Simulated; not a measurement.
# Pt4Hg2Se6, PBE: a self-consistent calculation at fixed positions

Program: an electronic-structure code (development build), plane waves with its own PAW datasets. The cell is strained, with displaced atoms. It was generated, and needn't be a real material.

## Input

Lengths are in Å, energies in eV and positions fractional. Keys for the starting density, mixing and convergence are left out.

```yaml
crystal:
  lattice:
    - [7.500354, 0.020454, 0.055904]
    - [0.020454, 7.475928, 0.0444]
    - [0.04029, 0.031999, 5.426118]
  atoms:
    - { symbol: Pt, position: [0.994978, 0.001404, 0.97959] }
    - { symbol: Pt, position: [0.484802, 0.997873, 0.035398] }
    - { symbol: Pt, position: [0.003536, 0.508574, 0.024411] }
    - { symbol: Pt, position: [0.503906, 0.518779, 0.999918] }
    - { symbol: Hg, position: [0.338789, 0.681014, 0.347738] }
    - { symbol: Hg, position: [0.679071, 0.343262, 0.655275] }
    - { symbol: Se, position: [0.800316, 0.196505, 0.218627] }
    - { symbol: Se, position: [0.808121, 0.646015, 0.256645] }
    - { symbol: Se, position: [0.363182, 0.186525, 0.247358] }
    - { symbol: Se, position: [0.161201, 0.822155, 0.737207] }
    - { symbol: Se, position: [0.645665, 0.817568, 0.764589] }
    - { symbol: Se, position: [0.182004, 0.368393, 0.704658] }
kpoints:
  mp_grid: { grid: [3, 3, 4], shift: [0.5, 0.0, 0.5] }
magnetization:
  spin_polarized: false
scf:
  occupations: { method: gaussian, width: 0.2648 }
  lower_state_search: "off"
hamiltonian:
  pseudopotentials: { kind: paw }
  xc: pbe
basis:
  ecutwfc: 420
```

## Result

- Free energy: -110527.7393 eV per cell, -9210.6449 eV per atom (its zero depends on the PAW datasets)
- Energy extrapolated to zero smearing: -110527.5628 eV per cell
- Valence electrons: 208
- k-points at the start of the run: 18
- Spin: not polarised

Electrons near each atom are the smooth valence density's integral over a sphere (radii in Å: Pt 1.40, Hg 1.40, Se 1.40). The spheres may overlap, only waves up to 11 Å⁻¹ are summed, and the values aren't ionic charges.

| Atom | Electrons |
|---|---|
| Pt 1 | 16.89 |
| Pt 2 | 17.32 |
| Pt 3 | 17.02 |
| Pt 4 | 16.76 |
| Hg 5 | 18.54 |
| Hg 6 | 18.49 |
| Se 7 | 14.87 |
| Se 8 | 15.08 |
| Se 9 | 15.44 |
| Se 10 | 15.03 |
| Se 11 | 14.95 |
| Se 12 | 14.81 |

Long-wave Fourier components of the smooth valence density, as the integral over the cell of the density times exp(-iG·r), in electrons:

| h k l | d, Å | Re | Im |
|---|---|---|---|
| 1 0 0 | 7.500 | -12.3 | 2.35 |
| 0 1 0 | 7.476 | -13.5 | 4.29 |
| 0 0 1 | 5.425 | 39.5 | -3.86 |
| 1 1 0 | 5.309 | 8.03 | -3.57 |
| 1 -1 0 | 5.280 | -10.9 | -2.56 |
| 1 0 1 | 4.427 | 9.86 | 13.9 |
| 0 1 1 | 4.416 | 7.02 | 1.62 |
| 0 1 -1 | 4.367 | 17.6 | 1.15 |
| 1 0 -1 | 4.365 | 2.86 | -2.13 |
| 1 1 1 | 3.831 | -13.9 | 6.16 |
| 1 -1 1 | 3.788 | 1.42 | 8.93 |
| 1 -1 -1 | 3.780 | 12.0 | -7.85 |
| 1 1 -1 | 3.759 | -10.5 | -7.97 |
| 2 0 0 | 3.750 | -1.71 | -0.75 |

This state isn't known to be the ground state.
